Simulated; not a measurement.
# F6Rb2Ca2, a composed functional: a self-consistent calculation at fixed positions

Program: an electronic-structure code (development build), plane waves with its own PAW datasets. The cell is disordered. It was generated, and needn't be a real material.

## Input

Lengths are in Å, energies in eV and positions fractional. Keys for the starting density, mixing and convergence are left out.

```yaml
crystal:
  lattice:
    - [5.246775, 0.534504, 1.728642]
    - [1.340547, 5.458824, -1.476113]
    - [-3.308082, 3.845826, 4.361385]
  atoms:
    - { symbol: F, position: [0.66446, 0.757529, 0.837072] }
    - { symbol: F, position: [0.176244, 0.688347, 0.705802] }
    - { symbol: F, position: [0.992966, 0.958632, 0.495636] }
    - { symbol: F, position: [0.369179, 0.149385, 0.810129] }
    - { symbol: F, position: [0.770326, 0.980346, 0.69268] }
    - { symbol: F, position: [0.113186, 0.059441, 0.702869] }
    - { symbol: Rb, position: [0.065782, 0.672791, 0.190725] }
    - { symbol: Rb, position: [0.473133, 0.040775, 0.283734] }
    - { symbol: Ca, position: [0.726877, 0.414582, 0.495934] }
    - { symbol: Ca, position: [0.810052, 0.29996, 0.976821] }
kpoints:
  mp_grid: { grid: [4, 4, 3], shift: [0.0, 0.5, 0.0] }
magnetization:
  spin_polarized: false
scf:
  occupations: { method: cold, width: 0.0469 }
  lower_state_search: "off"
hamiltonian:
  pseudopotentials: { kind: paw }
  xc:
    exchange: { pbe: { weight: 1.0, kappa: 0.982, mu: 0.175 } }
    correlation: pbe
basis:
  ecutwfc: 420
```

## Result

- Free energy: -14915.1722 eV per cell, -1491.5172 eV per atom (its zero depends on the PAW datasets)
- Energy extrapolated to zero smearing: -14915.1717 eV per cell
- Valence electrons: 80
- k-points at the start of the run: 24
- Spin: not polarised

Electrons near each atom are the smooth valence density's integral over a sphere (radii in Å: F 0.96, Rb 1.40, Ca 1.40). The spheres may overlap, only waves up to 11 Å⁻¹ are summed, and the values aren't ionic charges.

| Atom | Electrons |
|---|---|
| F 1 | 6.63 |
| F 2 | 6.60 |
| F 3 | 6.64 |
| F 4 | 6.59 |
| F 5 | 6.66 |
| F 6 | 6.61 |
| Rb 7 | 7.49 |
| Rb 8 | 7.50 |
| Ca 9 | 8.40 |
| Ca 10 | 8.35 |

Long-wave Fourier components of the smooth valence density, as the integral over the cell of the density times exp(-iG·r), in electrons:

| h k l | d, Å | Re | Im |
|---|---|---|---|
| 0 0 1 | 6.189 | -5.78 | 18.3 |
| 0 1 0 | 5.352 | 14.7 | 0.31 |
| 1 0 0 | 5.176 | 8.49 | 8.58 |
| 0 1 1 | 4.911 | -6.75 | 7.39 |
| 1 0 -1 | 4.684 | -4.57 | -1.93 |
| 1 1 0 | 4.449 | 5.07 | 1.57 |
| 1 1 1 | 3.653 | -8.42 | -0.14 |
| 1 1 -1 | 3.573 | -13.0 | -4.15 |
| 0 1 -1 | 3.523 | -4.95 | -11.0 |
| 1 0 1 | 3.508 | -5.69 | 2.10 |
| 1 -1 -1 | 3.479 | -1.65 | -8.16 |
| 1 -1 0 | 3.263 | -3.70 | -10.2 |
| 0 1 2 | 3.159 | -7.86 | -11.1 |
| 0 0 2 | 3.095 | -10.7 | 0.41 |

This state isn't known to be the ground state.
